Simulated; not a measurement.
# Au4Cl12, PBE: a self-consistent calculation at fixed positions

Program: an electronic-structure code (development build), plane waves with its own PAW datasets. The cell is strained, with displaced atoms. It was generated, and needn't be a real material.

## Input

Lengths are in Å, energies in eV and positions fractional. Keys for the starting density, mixing and convergence are left out.

```yaml
crystal:
  lattice:
    - [6.537859, 0.011664, -0.058056]
    - [0.0196, 10.519668, 0.082508]
    - [-2.587115, 0.039682, 5.68055]
  atoms:
    - { symbol: Au, position: [0.019386, 0.089425, 0.238331] }
    - { symbol: Au, position: [0.953513, 0.575438, 0.259644] }
    - { symbol: Au, position: [0.950357, 0.912402, 0.780029] }
    - { symbol: Au, position: [0.044112, 0.418335, 0.746431] }
    - { symbol: Cl, position: [0.3405, 0.166774, 0.493996] }
    - { symbol: Cl, position: [0.649856, 0.662343, 0.991723] }
    - { symbol: Cl, position: [0.66994, 0.823886, 0.480832] }
    - { symbol: Cl, position: [0.345969, 0.338565, 0.009844] }
    - { symbol: Cl, position: [0.825378, 0.159057, 0.39096] }
    - { symbol: Cl, position: [0.170421, 0.661383, 0.113706] }
    - { symbol: Cl, position: [0.168495, 0.847104, 0.60492] }
    - { symbol: Cl, position: [0.825231, 0.339843, 0.908687] }
    - { symbol: Cl, position: [0.263995, 0.996167, 0.068409] }
    - { symbol: Cl, position: [0.754552, 0.512047, 0.439824] }
    - { symbol: Cl, position: [0.740436, 0.994621, 0.949662] }
    - { symbol: Cl, position: [0.248729, 0.505251, 0.552907] }
kpoints:
  mp_grid: { grid: [3, 2, 3], shift: [0.0, 0.5, 0.5] }
magnetization:
  spin_polarized: false
scf:
  occupations: { method: fermi_dirac }
  lower_state_search: "off"
hamiltonian:
  pseudopotentials: { kind: paw }
  xc: pbe
basis:
  ecutwfc: 420
```

## Result

- Free energy: -65552.3611 eV per cell, -4097.0226 eV per atom (its zero depends on the PAW datasets)
- Energy extrapolated to zero smearing: -65552.3603 eV per cell
- Valence electrons: 160
- k-points at the start of the run: 9
- Spin: not polarised

Electrons near each atom are the smooth valence density's integral over a sphere (radii in Å: Au 1.40, Cl 1.28). The spheres may overlap, only waves up to 11 Å⁻¹ are summed, and the values aren't ionic charges.

| Atom | Electrons |
|---|---|
| Au 1 | 18.41 |
| Au 2 | 18.54 |
| Au 3 | 18.21 |
| Au 4 | 18.26 |
| Cl 5 | 6.28 |
| Cl 6 | 6.32 |
| Cl 7 | 6.27 |
| Cl 8 | 6.36 |
| Cl 9 | 6.53 |
| Cl 10 | 6.32 |
| Cl 11 | 6.24 |
| Cl 12 | 6.25 |
| Cl 13 | 6.26 |
| Cl 14 | 6.47 |
| Cl 15 | 6.43 |
| Cl 16 | 6.42 |

Long-wave Fourier components of the smooth valence density, as its integral over the cell times exp(-iG·r), in electrons:

| h k l | d, Å | Re | Im |
|---|---|---|---|
| 0 1 0 | 10.519 | -1.45 | 0.42 |
| 1 0 0 | 5.926 | 61.0 | 3.51 |
| 0 0 1 | 5.657 | 3.00 | -2.77 |
| 1 0 -1 | 5.383 | -1.11 | 1.73 |
| 0 2 0 | 5.259 | 33.1 | -0.14 |
| 1 1 0 | 5.185 | -8.66 | 1.23 |
| 1 -1 0 | 5.141 | 7.11 | 2.67 |
| 0 1 1 | 5.015 | 2.61 | -0.25 |
| 0 1 -1 | 4.950 | 5.91 | 0.11 |
| 1 -1 -1 | 4.803 | 16.8 | -0.52 |
| 1 1 -1 | 4.780 | 21.4 | 2.20 |
| 1 2 0 | 3.953 | 29.5 | 1.25 |
| 1 -2 0 | 3.914 | 25.8 | 0.27 |
| 0 2 1 | 3.882 | -55.7 | 3.28 |

This state isn't known to be the ground state.
